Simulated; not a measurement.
# Cl6Ga2, LDA with spin-orbit coupling: a self-consistent calculation at fixed positions

Program: an electronic-structure code (development build), plane waves with its own PAW datasets. The cell is strained, with displaced atoms. It was generated, and needn't be a real material.

## Input

Lengths are in Å, energies in eV and positions fractional. Keys for the starting density, mixing and convergence are left out.

```yaml
crystal:
  lattice:
    - [-0.030915, 6.888339, 0.0161]
    - [6.028641, -3.471111, -0.015353]
    - [-1.881694, 3.439114, -5.682926]
  atoms:
    - { symbol: Cl, position: [0.74822, 0.015741, 0.952911] }
    - { symbol: Cl, position: [0.297554, 0.98865, 0.976444] }
    - { symbol: Cl, position: [0.304231, 0.134315, 0.582638] }
    - { symbol: Cl, position: [0.718302, 0.822893, 0.412025] }
    - { symbol: Cl, position: [0.138704, 0.528159, 0.205286] }
    - { symbol: Cl, position: [0.846009, 0.483555, 0.81423] }
    - { symbol: Ga, position: [0.342462, 0.921529, 0.254457] }
    - { symbol: Ga, position: [0.62038, 0.064336, 0.768741] }
kpoints:
  mp_grid: { grid: [3, 3, 3], shift: [0.0, 0.0, 0.5] }
magnetization:
  noncollinear: true
  spin_orbit: true
scf:
  occupations: { method: gaussian, width: 0.0166 }
hamiltonian:
  pseudopotentials: { kind: paw_fr }
  xc: lda
basis:
  ecutwfc: 420
```

## Result

- Free energy: -13684.2533 eV per cell, -1710.5317 eV per atom (its zero depends on the PAW datasets)
- Energy extrapolated to zero smearing: -13684.2533 eV per cell
- Valence electrons: 68
- k-points at the start of the run: 14
- Spin: spinor wavefunctions, with every site's spin moment under 0.01 μB

Electrons near each atom are the smooth valence density's integral over a sphere (radii in Å: Cl 1.28, Ga 1.40). The spheres may overlap, only waves up to 11 Å⁻¹ are summed, and the values aren't ionic charges.

| Atom | Electrons |
|---|---|
| Cl 1 | 6.28 |
| Cl 2 | 6.46 |
| Cl 3 | 6.29 |
| Cl 4 | 6.16 |
| Cl 5 | 6.10 |
| Cl 6 | 6.09 |
| Ga 7 | 12.30 |
| Ga 8 | 12.92 |

Long-wave Fourier components of the smooth valence density, as its integral over the cell times exp(-iG·r), in electrons:

| h k l | d, Å | Re | Im |
|---|---|---|---|
| 0 1 0 | 5.716 | 26.4 | 2.10 |
| 0 0 1 | 5.693 | 6.05 | 2.12 |
| 1 -1 1 | 5.631 | -10.8 | 0.07 |
| 1 0 0 | 5.607 | -12.1 | -0.66 |
| 1 -1 0 | 4.948 | -23.2 | -3.10 |
| 1 0 1 | 4.904 | -18.0 | -1.24 |
| 0 1 -1 | 4.858 | -12.9 | -4.75 |
| 0 1 1 | 3.524 | 15.1 | 1.49 |
| 1 -2 1 | 3.477 | -13.2 | 1.90 |
| 1 0 -1 | 3.456 | 18.9 | 3.96 |
| 1 -1 2 | 3.452 | 19.0 | -2.07 |
| 1 1 0 | 3.451 | -17.1 | -1.16 |
| 2 -1 1 | 3.444 | 27.2 | 1.02 |
| 1 -2 0 | 3.000 | -8.05 | -1.88 |

This state isn't known to be the ground state.
